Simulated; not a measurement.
# N2NaCu, PBEsol with spin-orbit coupling: a self-consistent calculation at fixed positions

Program: an electronic-structure code (development build), plane waves with its own PAW datasets. The cell is a known structure type with other elements put in, at an estimated volume. It was generated, and needn't be a real material.

## Input

Lengths are in Å, energies in eV and positions fractional. Keys for the starting density, mixing and convergence are left out.

```yaml
crystal:
  lattice:
    - [0.0, 2.85768505, 0.0]
    - [2.81272199, -1.42884252, 0.0]
    - [-0.56928841, 1.42884252, -5.31093764]
  atoms:
    - { symbol: "N", position: [0.278, 0.761, 0.205] }
    - { symbol: "N", position: [0.722, 0.239, 0.795] }
    - { symbol: Na, position: [0.5, 0.5, 0.5] }
    - { symbol: Cu, position: [0.0, 0.0, 0.0], spin: 1, spin_axis: [-0.10296, 0.25842, -0.96053] }
kpoints:
  mp_grid: { grid: [7, 6, 4], shift: [0.0, 0.0, 0.0] }
magnetization:
  noncollinear: true
  spin_orbit: true
scf:
  occupations: { method: fermi_dirac, width: 0.0516 }
hamiltonian:
  pseudopotentials: { kind: paw_fr }
  xc: pbesol
basis:
  ecutwfc: 420
```

## Result

- Free energy: -8818.4234 eV per cell, -2204.6058 eV per atom (its zero depends on the PAW datasets)
- Energy extrapolated to zero smearing: -8818.4122 eV per cell
- Valence electrons: 38
- k-points at the start of the run: 86
- Spin: spinor wavefunctions
- Total spin moment of the cell: about (0.0, 0.1, -0.3) μB

Electrons near each atom are the smooth valence density's integral over a sphere (radii in Å: N 1.02, Na 1.40, Cu 1.40). The spheres may overlap, only waves up to 11 Å⁻¹ are summed, and the values aren't ionic charges. The spin moments are the program's own, under a smooth weight round each atom that overlaps its neighbours', so an atom can show some of a neighbour's spin and they needn't add up to the total.

| Atom | Electrons | Spin moment (x, y, z), μB |
|---|---|---|
| N 1 | 4.60 | -0.01, 0.03, -0.12 |
| N 2 | 4.60 | -0.01, 0.03, -0.12 |
| Na 3 | 8.69 | 0.00, 0.00, -0.01 |
| Cu 4 | 19.28 | -0.01, 0.01, -0.04 |

Long-wave Fourier components of the smooth valence density, as its integral over the cell times exp(-iG·r), in electrons:

| h k l | d, Å | Re | Im |
|---|---|---|---|
| 0 0 1 | 5.311 | 11.7 | 0.00 |
| 0 1 0 | 2.797 | 7.86 | 0.00 |
| 0 0 2 | 2.655 | 14.8 | 0.00 |
| 0 1 -1 | 2.591 | 14.2 | 0.00 |
| 1 0 0 | 2.502 | 6.05 | 0.00 |
| 1 -1 1 | 2.502 | 6.05 | 0.00 |
| 1 0 1 | 2.448 | 13.6 | 0.00 |
| 1 -1 0 | 2.448 | 13.6 | 0.00 |
| 0 1 1 | 2.373 | 23.8 | 0.00 |
| 1 0 -1 | 2.116 | 21.2 | 0.00 |
| 1 -1 2 | 2.116 | 21.2 | 0.00 |
| 0 1 -2 | 2.037 | 3.72 | 0.00 |
| 1 0 2 | 2.021 | 4.51 | 0.00 |
| 1 -1 -1 | 2.021 | 4.51 | 0.00 |

This state isn't known to be the ground state.
